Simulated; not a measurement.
# Li6H4ZnGe, PBE: a self-consistent calculation at fixed positions

Program: an electronic-structure code (development build), plane waves with its own PAW datasets. The cell is a stack of two films. It was generated, and needn't be a real material.

## Input

Lengths are in Å, energies in eV and positions fractional. Keys for the starting density, mixing and convergence are left out.

```yaml
crystal:
  lattice:
    - [3.604823, 0.009033, -0.001857]
    - [1.810234, 3.13328, -0.012424]
    - [-0.006181, -0.044191, 12.040536]
  atoms:
    - { symbol: Li, position: [0.832973, 0.065651, 0.031711] }
    - { symbol: Li, position: [0.261407, 0.313357, 0.144089] }
    - { symbol: Li, position: [0.506778, 0.747916, 0.280054] }
    - { symbol: Li, position: [0.919409, 0.021688, 0.403915] }
    - { symbol: H, position: [0.577528, 0.638017, 0.079993] }
    - { symbol: H, position: [0.903827, 0.090627, 0.216591] }
    - { symbol: H, position: [0.23458, 0.367122, 0.339747] }
    - { symbol: H, position: [0.519805, 0.669863, 0.47863] }
    - { symbol: Zn, position: [0.567606, 0.145089, 0.890269] }
    - { symbol: Ge, position: [0.269609, 0.784944, 0.798978] }
    - { symbol: Li, position: [0.588389, 0.119689, 0.586106] }
    - { symbol: Li, position: [0.907181, 0.462932, 0.685659] }
kpoints:
  mp_grid: { grid: [6, 6, 2], shift: [0.0, 0.5, 0.0] }
magnetization:
  spin_polarized: false
scf:
  occupations: { method: fermi_dirac }
  lower_state_search: "off"
hamiltonian:
  pseudopotentials: { kind: paw }
  xc: pbe
basis:
  ecutwfc: 420
```

## Result

- Free energy: -8903.9806 eV per cell, -741.9984 eV per atom (its zero depends on the PAW datasets)
- Energy extrapolated to zero smearing: -8903.9433 eV per cell
- Valence electrons: 48
- k-points at the start of the run: 36
- Spin: not polarised

Electrons near each atom are the smooth valence density's integral over a sphere (radii in Å: Li 1.40, H 0.66, Zn 1.40, Ge 1.40). The spheres may overlap, only waves up to 11 Å⁻¹ are summed, and the values aren't ionic charges.

| Atom | Electrons |
|---|---|
| Li 1 | 3.26 |
| Li 2 | 2.68 |
| Li 3 | 2.68 |
| Li 4 | 2.61 |
| H 5 | 0.61 |
| H 6 | 0.63 |
| H 7 | 0.62 |
| H 8 | 0.59 |
| Zn 9 | 11.62 |
| Ge 10 | 13.16 |
| Li 11 | 2.54 |
| Li 12 | 2.98 |

Long-wave Fourier components of the smooth valence density, as its integral over the cell times exp(-iG·r), in electrons:

| h k l | d, Å | Re | Im |
|---|---|---|---|
| 0 0 1 | 12.040 | 10.8 | 14.9 |
| 0 0 2 | 6.020 | -8.41 | 13.7 |
| 0 0 3 | 4.013 | -10.2 | 0.11 |
| 1 1 0 | 3.130 | 7.74 | 5.25 |
| 0 1 0 | 3.129 | 9.03 | 0.54 |
| 1 0 0 | 3.117 | -9.24 | -3.46 |
| 0 1 -1 | 3.034 | 8.41 | -6.62 |
| 1 1 -1 | 3.033 | 3.93 | -0.21 |
| 1 1 1 | 3.026 | -0.83 | 11.4 |
| 0 1 1 | 3.023 | 0.13 | 0.69 |
| 1 0 1 | 3.019 | -0.58 | -5.85 |
| 1 0 -1 | 3.015 | -10.5 | 3.90 |
| 0 0 4 | 3.010 | -5.64 | -6.34 |
| 0 1 -2 | 2.784 | 4.33 | -16.7 |

This state isn't known to be the ground state.
